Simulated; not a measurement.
# Co2Sc2O4, PBEsol: a self-consistent calculation at fixed positions

Program: an electronic-structure code (development build), plane waves with its own PAW datasets. The cell is a known structure type with other elements put in, at an estimated volume. It was generated, and needn't be a real material.

## Input

Lengths are in Å, energies in eV and positions fractional. Keys for the starting density, mixing and convergence are left out.

```yaml
crystal:
  lattice:
    - [3.15836263, 0.0, 0.0]
    - [-1.57918182, 2.73522482, 0.0]
    - [0.0, 0.0, 11.20348329]
  atoms:
    - { symbol: Co, position: [0.3333, 0.6667, 0.25] }
    - { symbol: Co, position: [0.6666, 0.3333, 0.75] }
    - { symbol: Sc, position: [0.0, 0.0, 0.0] }
    - { symbol: Sc, position: [0.0, 0.0, 0.5] }
    - { symbol: O, position: [0.3333, 0.6667, 0.08941] }
    - { symbol: O, position: [0.6666, 0.3333, 0.58941] }
    - { symbol: O, position: [0.3333, 0.6667, 0.41059] }
    - { symbol: O, position: [0.6667, 0.3334, 0.91059] }
kpoints:
  mp_grid: { grid: [7, 7, 2], shift: [0.0, 0.0, 0.0] }
magnetization:
  spin_polarized: false
scf:
  occupations: { method: gaussian, width: 0.1464 }
  lower_state_search: "off"
hamiltonian:
  pseudopotentials: { kind: paw }
  xc: pbesol
basis:
  ecutwfc: 420
```

## Result

- Free energy: -16658.4527 eV per cell, -2082.3066 eV per atom (its zero depends on the PAW datasets)
- Energy extrapolated to zero smearing: -16658.3773 eV per cell
- Valence electrons: 80
- k-points at the start of the run: 50
- Spin: not polarised

Electrons near each atom are the smooth valence density's integral over a sphere (radii in Å: Co 1.39, Sc 1.40, O 0.95). The spheres may overlap, only waves up to 11 Å⁻¹ are summed, and the values aren't ionic charges.

| Atom | Electrons |
|---|---|
| Co 1 | 17.04 |
| Co 2 | 17.04 |
| Sc 3 | 10.25 |
| Sc 4 | 10.25 |
| O 5 | 5.78 |
| O 6 | 5.79 |
| O 7 | 5.79 |
| O 8 | 5.78 |

Long-wave Fourier components of the smooth valence density, as its integral over the cell times exp(-iG·r), in electrons:

| h k l | d, Å | Re | Im |
|---|---|---|---|
| 0 0 2 | 5.602 | -3.12 | 0.00 |
| 0 0 4 | 2.801 | 25.6 | 0.00 |
| 0 1 0 | 2.735 | -8.68 | 0.00 |
| 1 -1 0 | 2.735 | -8.69 | -0.01 |
| 1 0 0 | 2.735 | -8.69 | -0.01 |
| 0 1 1 | 2.657 | 27.8 | 0.00 |
| 0 1 -1 | 2.657 | -27.8 | 0.00 |
| 1 -1 1 | 2.657 | 27.8 | 0.01 |
| 1 -1 -1 | 2.657 | -27.8 | -0.01 |
| 1 0 1 | 2.657 | -27.8 | -0.01 |
| 1 0 -1 | 2.657 | 27.8 | 0.01 |
| 0 1 2 | 2.458 | 18.3 | 0.00 |
| 0 1 -2 | 2.458 | 18.3 | 0.00 |
| 1 -1 2 | 2.458 | 18.3 | 0.00 |

This state isn't known to be the ground state.
